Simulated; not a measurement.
# Sb4V2O10, r2SCAN: a self-consistent calculation at fixed positions

Program: an electronic-structure code (development build), plane waves with its own PAW datasets. The cell is a slab in vacuum. It was generated, and needn't be a real material.

## Input

Lengths are in Å, energies in eV and positions fractional. Keys for the starting density, mixing and convergence are left out.

```yaml
crystal:
  lattice:
    - [5.498201, 0.0, 0.0]
    - [0.763951, -9.640075, 0.0]
    - [0.0, 0.0, 21.41529344]
  atoms:
    - { symbol: Sb, position: [0.854161, 0.335037, 0.39691261] }
    - { symbol: Sb, position: [0.678091, 0.586233, 0.54825845] }
    - { symbol: Sb, position: [0.184084, 0.644917, 0.44769658] }
    - { symbol: Sb, position: [0.361206, 0.24345, 0.51948788] }
    - { symbol: V, position: [0.752996, 0.925633, 0.50447943] }
    - { symbol: V, position: [0.26363, 0.908318, 0.57048678] }
    - { symbol: O, position: [0.776067, 0.971623, 0.42773678] }
    - { symbol: O, position: [0.258232, 0.999278, 0.40971189] }
    - { symbol: O, position: [0.982742, 0.05134, 0.55450972] }
    - { symbol: O, position: [0.548975, 0.783898, 0.51902346] }
    - { symbol: O, position: [0.039633, 0.79823, 0.5222652] }
    - { symbol: O, position: [0.491625, 0.051129, 0.5489355] }
    - { symbol: O, position: [0.643975, 0.313603, 0.55544894] }
    - { symbol: O, position: [0.850141, 0.543977, 0.47384022] }
    - { symbol: O, position: [0.357935, 0.5168, 0.50478885] }
    - { symbol: O, position: [0.169344, 0.297495, 0.60308739] }
kpoints:
  mp_grid: { grid: [4, 2, 1], shift: [0.5, 0.5, 0.0] }
magnetization:
  spin_polarized: false
scf:
  occupations: { method: fermi_dirac }
  lower_state_search: "off"
hamiltonian:
  pseudopotentials: { kind: paw }
  xc: r2scan
efield:
  axis: 3
  dipole_correction: true
basis:
  ecutwfc: 500
```

## Result

- Free energy: -37499.8298 eV per cell, -2343.7394 eV per atom (its zero depends on the PAW datasets)
- Energy extrapolated to zero smearing: -37499.5123 eV per cell
- Valence electrons: 146
- k-points at the start of the run: 4
- Spin: not polarised

Electrons near each atom are the smooth valence density's integral over a sphere (radii in Å: Sb 1.40, V 1.40, O 0.95). The spheres may overlap, only waves up to 11 Å⁻¹ are summed, and the values aren't ionic charges.

| Atom | Electrons |
|---|---|
| Sb 1 | 12.66 |
| Sb 2 | 13.21 |
| Sb 3 | 12.98 |
| Sb 4 | 13.21 |
| V 5 | 13.20 |
| V 6 | 12.12 |
| O 7 | 5.52 |
| O 8 | 5.20 |
| O 9 | 5.48 |
| O 10 | 5.75 |
| O 11 | 5.69 |
| O 12 | 5.70 |
| O 13 | 5.57 |
| O 14 | 5.72 |
| O 15 | 5.70 |
| O 16 | 5.37 |

Long-wave Fourier components of the smooth valence density, as its integral over the cell times exp(-iG·r), in electrons:

| h k l | d, Å | Re | Im |
|---|---|---|---|
| 0 0 1 | 21.415 | -135 | 2.78 |
| 0 0 2 | 10.708 | 105 | -7.52 |
| 0 1 0 | 9.640 | 4.53 | 3.76 |
| 0 1 1 | 8.790 | -5.50 | -1.15 |
| 0 1 -1 | 8.790 | -3.38 | -11.3 |
| 0 1 2 | 7.164 | 4.63 | 3.08 |
| 0 1 -2 | 7.164 | 3.13 | 21.0 |
| 0 0 3 | 7.138 | -66.2 | 14.7 |
| 0 1 3 | 5.737 | -0.93 | -6.47 |
| 0 1 -3 | 5.737 | -3.72 | -28.9 |
| 1 0 0 | 5.481 | -1.66 | 0.31 |
| 0 0 4 | 5.354 | 29.8 | -22.9 |
| 1 0 1 | 5.310 | 9.31 | -9.47 |
| 1 0 -1 | 5.310 | -2.26 | 8.37 |

This state isn't known to be the ground state.
